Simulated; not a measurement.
# BiKS2, a composed functional: a self-consistent calculation at fixed positions

Program: an electronic-structure code (development build), plane waves with its own PAW datasets. The cell is a known structure type with other elements put in, then strained and with its atoms displaced. It was generated, and needn't be a real material.

## Input

Lengths are in Å, energies in eV and positions fractional. Keys for the starting density, mixing and convergence are left out.

```yaml
crystal:
  lattice:
    - [4.16591, -0.002738, 0.010837]
    - [-2.085326, 3.618828, 0.056706]
    - [-2.064237, 1.336316, 7.535873]
  atoms:
    - { symbol: Bi, position: [0.541091, 0.483135, 0.51332] }
    - { symbol: K, position: [0.006252, 0.97856, 0.008522] }
    - { symbol: S, position: [0.189194, 0.793193, 0.693994] }
    - { symbol: S, position: [0.683447, 0.134394, 0.253776] }
kpoints:
  mp_grid: { grid: [3, 3, 2], shift: [0, 0, 0] }
magnetization:
  spin_polarized: false
scf:
  occupations: { method: fermi_dirac }
hamiltonian:
  pseudopotentials: { kind: paw }
  xc:
    exchange: hjs_pbesol
    correlation: pbesol
    exx: { coeff: 0.181, omega: 0.269 }
basis:
  ecutwfc: 420
```

## Result

The hybrid ran on the mesh above. Its free energy and density were then corrected to a 5×5×3 mesh, by adding the change that a PBEsol run showed between the two meshes.

- Free energy: -15574.8792 eV per cell, -3893.7198 eV per atom (its zero depends on the PAW datasets)
- Valence electrons: 36
- k-points at the start of the run: 10
- Spin: not polarised

Electrons near each atom are the smooth valence density's integral over a sphere (radii in Å: Bi 1.40, K 1.40, S 1.32). The spheres may overlap, only waves up to 11 Å⁻¹ are summed, and the values aren't ionic charges.

| Atom | Electrons |
|---|---|
| Bi 1 | 12.61 |
| K 2 | 7.87 |
| S 3 | 5.32 |
| S 4 | 5.20 |

Long-wave Fourier components of the smooth valence density, as the integral over the cell of the density times exp(-iG·r), in electrons:

| h k l | d, Å | Re | Im |
|---|---|---|---|
| 0 0 1 | 7.517 | -7.16 | 0.23 |
| 0 0 2 | 3.759 | 8.89 | -4.39 |
| 1 0 0 | 3.574 | -3.14 | 1.99 |
| 1 -1 -1 | 3.574 | -5.05 | 1.78 |
| 0 1 0 | 3.551 | -0.14 | 0.54 |
| 0 1 1 | 3.478 | 8.79 | -1.76 |
| 1 -1 0 | 3.427 | 8.18 | -5.11 |
| 1 0 -1 | 3.414 | 8.19 | -2.95 |
| 1 0 1 | 3.069 | 17.3 | -0.19 |
| 1 -1 -2 | 3.059 | 18.4 | -2.75 |
| 0 1 -1 | 2.997 | 16.7 | 2.69 |
| 0 1 2 | 2.870 | -3.10 | 0.27 |
| 1 -1 1 | 2.802 | 0.74 | 3.05 |
| 1 0 -2 | 2.788 | -0.78 | 1.10 |

This state isn't known to be the ground state.
